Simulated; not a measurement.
# Cl2Ni, a composed functional: a self-consistent calculation at fixed positions

Program: an electronic-structure code (development build), plane waves with its own PAW datasets. The cell is a known structure type with other elements put in, at an estimated volume. It was generated, and needn't be a real material.

## Input

Lengths are in Å, energies in eV and positions fractional. Keys for the starting density, mixing and convergence are left out.

```yaml
crystal:
  lattice:
    - [3.522546, 0.0, 0.0]
    - [-1.761273, 3.050616, 0.0]
    - [0.0, 0.0, 5.734175]
  atoms:
    - { symbol: Cl, position: [0.3333, 0.6667, 0.23], spin: 0.0 }
    - { symbol: Cl, position: [0.6667, 0.3333, 0.77], spin: 0.0 }
    - { symbol: Ni, position: [0.0, 0.0, 0.0], spin: 2.0 }
kpoints:
  mp_grid: { grid: [4, 4, 2], shift: [0, 0, 0] }
magnetization:
  spin_polarized: true
scf:
  occupations: { method: fermi_dirac, width: 0.0172 }
hamiltonian:
  pseudopotentials: { kind: paw }
  xc: { exchange: pbe, correlation: pbe, exx: { coeff: 0.229 } }
basis:
  ecutwfc: 420
```

## Result

The hybrid ran on the mesh above. Its free energy and density were then corrected to a 6×6×3 mesh, by adding the change that a PBE run showed between the two meshes.

- Free energy: -8001.9678 eV per cell, -2667.3226 eV per atom (its zero depends on the PAW datasets)
- Valence electrons: 32
- k-points at the start of the run: 14
- Spin: collinear
- Total spin moment of the cell: about 2.0 μB

Electrons near each atom are the smooth valence density's integral over a sphere (radii in Å: Cl 1.28, Ni 1.38). The spheres may overlap, only waves up to 11 Å⁻¹ are summed, and the values aren't ionic charges. The spin moments are the program's own, from other spheres that don't overlap.

| Atom | Electrons | Spin moment, μB |
|---|---|---|
| Cl 1 | 6.28 | 0.14 |
| Cl 2 | 6.28 | 0.14 |
| Ni 3 | 17.20 | 1.68 |

Long-wave Fourier components of the smooth valence density, as the integral over the cell of the density times exp(-iG·r), in electrons:

| h k l | d, Å | Re | Im |
|---|---|---|---|
| 0 0 1 | 5.734 | 17.7 | 0.00 |
| 0 1 0 | 3.051 | 9.94 | 0.00 |
| 1 0 0 | 3.051 | 9.94 | 0.00 |
| 1 -1 0 | 3.051 | 9.94 | 0.00 |
| 0 0 2 | 2.867 | 6.89 | 0.00 |
| 0 1 1 | 2.693 | 17.4 | 0.00 |
| 0 1 -1 | 2.693 | 7.26 | 0.00 |
| 1 0 1 | 2.693 | 7.26 | 0.00 |
| 1 0 -1 | 2.693 | 17.4 | 0.00 |
| 1 -1 1 | 2.693 | 17.4 | 0.00 |
| 1 -1 -1 | 2.693 | 7.26 | 0.00 |
| 0 1 2 | 2.089 | 13.1 | 0.00 |
| 0 1 -2 | 2.089 | 11.6 | 0.00 |
| 1 0 2 | 2.089 | 11.6 | 0.00 |

This state isn't known to be the ground state. The atoms' spin moments are those before the correction to the finer mesh.
